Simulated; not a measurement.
# Cs2Tb2Cd2Sb6, r2SCAN: a self-consistent calculation at fixed positions

Program: an electronic-structure code (development build), plane waves with its own PAW datasets. The cell is a known structure type with other elements put in, then strained and with its atoms displaced. It was generated, and needn't be a real material.

## Input

Lengths are in Å, energies in eV and positions fractional. Keys for the starting density, mixing and convergence are left out.

```yaml
crystal:
  lattice:
    - [4.404095, 0.003162, -0.039796]
    - [2.196147, -8.042586, 0.278918]
    - [0.104284, 0.419593, -11.408706]
  atoms:
    - { symbol: Cs, position: [0.759375, 0.498833, 0.235646] }
    - { symbol: Cs, position: [0.256605, 0.501173, 0.737409] }
    - { symbol: Tb, position: [0.9742, 0.015849, 0.510297] }
    - { symbol: Tb, position: [0.919052, 4.2e-05, 0.002699] }
    - { symbol: Cd, position: [0.445615, 0.096482, 0.266169] }
    - { symbol: Cd, position: [0.592528, 0.931067, 0.757793] }
    - { symbol: Sb, position: [0.387734, 0.228547, 0.451249] }
    - { symbol: Sb, position: [0.596798, 0.777537, 0.957661] }
    - { symbol: Sb, position: [0.623643, 0.746173, 0.546378] }
    - { symbol: Sb, position: [0.298812, 0.281931, 0.053335] }
    - { symbol: Sb, position: [0.084415, 0.886413, 0.253368] }
    - { symbol: Sb, position: [0.879266, 0.146884, 0.751916] }
kpoints:
  mp_grid: { grid: [4, 3, 2], shift: [0.0, 0.5, 0.5] }
magnetization:
  spin_polarized: false
scf:
  occupations: { method: methfessel_paxton, width: 0.28 }
hamiltonian:
  pseudopotentials: { kind: paw }
  xc: r2scan
basis:
  ecutwfc: 500
```

## Result

- Free energy: -86807.0628 eV per cell, -7233.9219 eV per atom (its zero depends on the PAW datasets)
- Energy extrapolated to zero smearing: -86807.0882 eV per cell
- Valence electrons: 186
- k-points at the start of the run: 12
- Spin: not polarised

Electrons near each atom are the smooth valence density's integral over a sphere (radii in Å: Cs 1.40, Tb 1.40, Cd 1.40, Sb 1.40). The spheres may overlap, only waves up to 11 Å⁻¹ are summed, and the values aren't ionic charges.

| Atom | Electrons |
|---|---|
| Cs 1 | 6.72 |
| Cs 2 | 6.71 |
| Tb 3 | 16.90 |
| Tb 4 | 16.90 |
| Cd 5 | 19.11 |
| Cd 6 | 18.99 |
| Sb 7 | 13.41 |
| Sb 8 | 13.26 |
| Sb 9 | 13.10 |
| Sb 10 | 13.08 |
| Sb 11 | 13.18 |
| Sb 12 | 13.28 |

Long-wave Fourier components of the smooth valence density, as its integral over the cell times exp(-iG·r), in electrons:

| h k l | d, Å | Re | Im |
|---|---|---|---|
| 0 0 1 | 11.384 | -1.05 | -0.18 |
| 0 1 0 | 8.028 | 72.0 | -6.31 |
| 0 1 -1 | 6.801 | 11.7 | 1.70 |
| 0 1 1 | 6.344 | -16.5 | 4.14 |
| 0 0 2 | 5.692 | 1.30 | 0.26 |
| 0 1 -2 | 4.814 | -3.99 | -4.01 |
| 0 1 2 | 4.489 | -2.32 | 11.4 |
| 1 0 0 | 4.247 | -13.3 | 11.2 |
| 1 1 0 | 4.246 | -16.4 | 11.5 |
| 1 0 1 | 4.028 | -24.2 | 1.50 |
| 0 2 0 | 4.014 | 9.33 | -0.70 |
| 1 1 -1 | 3.981 | -7.17 | 0.75 |
| 1 1 1 | 3.976 | 1.95 | 5.12 |
| 1 0 -1 | 3.932 | 29.7 | 2.77 |

This state isn't known to be the ground state.
